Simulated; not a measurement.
# KZn4As3, revPBE: a self-consistent calculation at fixed positions

Program: an electronic-structure code (development build), plane waves with its own PAW datasets. The cell is a known structure type with other elements put in, at an estimated volume, with no exact symmetry. It was generated, and needn't be a real material.

## Input

Lengths are in Å, energies in eV and positions fractional. Keys for the starting density, mixing and convergence are left out.

```yaml
crystal:
  lattice:
    - [3.96579882, 0.02265746, -0.00484054]
    - [0.02265746, 3.99246871, -0.00841623]
    - [-0.01224409, -0.02128972, 10.20422466]
  atoms:
    - { symbol: K, position: [0.994913, 0.060782, 0.508583] }
    - { symbol: Zn, position: [0.949213, 0.545649, 0.135622] }
    - { symbol: Zn, position: [0.524953, 0.985775, 0.150357] }
    - { symbol: Zn, position: [0.001615, 0.526002, 0.839688] }
    - { symbol: Zn, position: [0.562854, 0.029108, 0.847188] }
    - { symbol: As, position: [0.529387, 0.481268, 0.27413] }
    - { symbol: As, position: [0.493678, 0.516515, 0.714874] }
    - { symbol: As, position: [0.976977, 0.951982, 0.003105] }
kpoints:
  mp_grid: { grid: [5, 5, 2], shift: [0.5, 0.0, 0.0] }
magnetization:
  spin_polarized: false
scf:
  occupations: { method: fermi_dirac }
  lower_state_search: "off"
hamiltonian:
  pseudopotentials: { kind: paw }
  xc: revpbe
basis:
  ecutwfc: 420
```

## Result

- Free energy: -29413.1577 eV per cell, -3676.6447 eV per atom (its zero depends on the PAW datasets)
- Energy extrapolated to zero smearing: -29413.1566 eV per cell
- Valence electrons: 102
- k-points at the start of the run: 26
- Spin: not polarised

Electrons near each atom are the smooth valence density's integral over a sphere (radii in Å: K 1.40, Zn 1.40, As 1.40). The spheres may overlap, only waves up to 11 Å⁻¹ are summed, and the values aren't ionic charges.

| Atom | Electrons |
|---|---|
| K 1 | 7.82 |
| Zn 2 | 11.87 |
| Zn 3 | 11.67 |
| Zn 4 | 11.61 |
| Zn 5 | 11.58 |
| As 6 | 14.38 |
| As 7 | 14.35 |
| As 8 | 14.68 |

Long-wave Fourier components of the smooth valence density, as its integral over the cell times exp(-iG·r), in electrons:

| h k l | d, Å | Re | Im |
|---|---|---|---|
| 0 0 1 | 10.204 | 27.8 | 1.13 |
| 0 0 2 | 5.102 | -16.9 | -3.93 |
| 0 1 0 | 3.992 | -6.31 | 4.42 |
| 1 0 0 | 3.966 | -5.30 | 11.7 |
| 0 1 -1 | 3.723 | 9.11 | 8.51 |
| 0 1 1 | 3.713 | 10.0 | 6.83 |
| 1 0 -1 | 3.699 | 7.02 | 4.33 |
| 1 0 1 | 3.693 | 13.1 | 7.72 |
| 0 0 3 | 3.401 | -16.6 | -2.80 |
| 0 1 -2 | 3.151 | 29.2 | -0.02 |
| 0 1 2 | 3.138 | 37.2 | 1.45 |
| 1 0 -2 | 3.135 | 35.0 | -2.39 |
| 1 0 2 | 3.127 | 35.4 | -0.93 |
| 1 1 0 | 2.830 | 1.54 | 7.48 |

This state isn't known to be the ground state.
